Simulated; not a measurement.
# O8Ta2Si2, r2SCAN: a self-consistent calculation at fixed positions

Program: an electronic-structure code (development build), plane waves with its own PAW datasets. The cell is a known structure type with other elements put in, then strained and with its atoms displaced. It was generated, and needn't be a real material.

## Input

Lengths are in Å, energies in eV and positions fractional. Keys for the starting density, mixing and convergence are left out.

```yaml
crystal:
  lattice:
    - [-3.288618, 3.251921, 2.774255]
    - [3.457758, -3.218458, 2.927911]
    - [3.087043, 3.016882, -2.736357]
  atoms:
    - { symbol: O, position: [0.489158, 0.3176, 0.176171] }
    - { symbol: O, position: [0.084139, 0.404874, 0.330916] }
    - { symbol: O, position: [0.163482, 0.327174, 0.838226] }
    - { symbol: O, position: [0.066115, 0.734224, 0.666435] }
    - { symbol: O, position: [0.261456, 0.93651, 0.335769] }
    - { symbol: O, position: [0.685886, 0.511111, 0.831649] }
    - { symbol: O, position: [0.604991, 0.928876, 0.673194] }
    - { symbol: O, position: [0.671757, 0.847417, 0.162045] }
    - { symbol: Ta, position: [0.987038, 0.986124, 0.980316] }
    - { symbol: Ta, position: [0.750345, 0.252571, 0.504115] }
    - { symbol: Si, position: [0.501201, 0.494835, 0.994069] }
    - { symbol: Si, position: [0.259, 0.755318, 0.507381] }
kpoints:
  mp_grid: { grid: [4, 4, 4], shift: [0.5, 0.0, 0.0] }
magnetization:
  spin_polarized: false
scf:
  occupations: { method: fermi_dirac }
  lower_state_search: "off"
hamiltonian:
  pseudopotentials: { kind: paw }
  xc: r2scan
basis:
  ecutwfc: 500
```

## Result

- Free energy: -25723.3503 eV per cell, -2143.6125 eV per atom (its zero depends on the PAW datasets)
- Energy extrapolated to zero smearing: -25723.2715 eV per cell
- Valence electrons: 82
- k-points at the start of the run: 32
- Spin: not polarised

Electrons near each atom are the smooth valence density's integral over a sphere (radii in Å: O 0.95, Ta 1.40, Si 1.40). The spheres may overlap, only waves up to 11 Å⁻¹ are summed, and the values aren't ionic charges.

| Atom | Electrons |
|---|---|
| O 1 | 6.06 |
| O 2 | 5.96 |
| O 3 | 6.12 |
| O 4 | 6.07 |
| O 5 | 6.07 |
| O 6 | 6.09 |
| O 7 | 6.12 |
| O 8 | 5.97 |
| Ta 9 | 11.46 |
| Ta 10 | 11.40 |
| Si 11 | 10.21 |
| Si 12 | 10.02 |

Long-wave Fourier components of the smooth valence density, as its integral over the cell times exp(-iG·r), in electrons:

| h k l | d, Å | Re | Im |
|---|---|---|---|
| 1 -1 0 | 4.668 | 0.39 | -0.15 |
| 0 1 0 | 4.423 | 4.70 | -4.45 |
| 0 0 1 | 4.381 | 0.06 | 1.42 |
| 1 0 0 | 4.243 | 4.49 | 5.37 |
| 0 1 -1 | 4.182 | 5.54 | 4.98 |
| 1 0 -1 | 4.170 | 5.86 | -5.41 |
| 1 -1 -1 | 3.263 | 25.0 | 0.04 |
| 1 -1 1 | 3.130 | 24.1 | 1.13 |
| 1 1 -1 | 2.847 | -0.21 | 0.15 |
| 1 -2 0 | 2.687 | -1.99 | 2.17 |
| 1 -2 1 | 2.594 | -2.95 | -1.95 |
| 0 1 1 | 2.588 | -2.97 | -1.48 |
| 2 -1 -1 | 2.585 | -2.80 | -2.72 |
| 2 -1 0 | 2.567 | -1.92 | 1.91 |

This state isn't known to be the ground state.
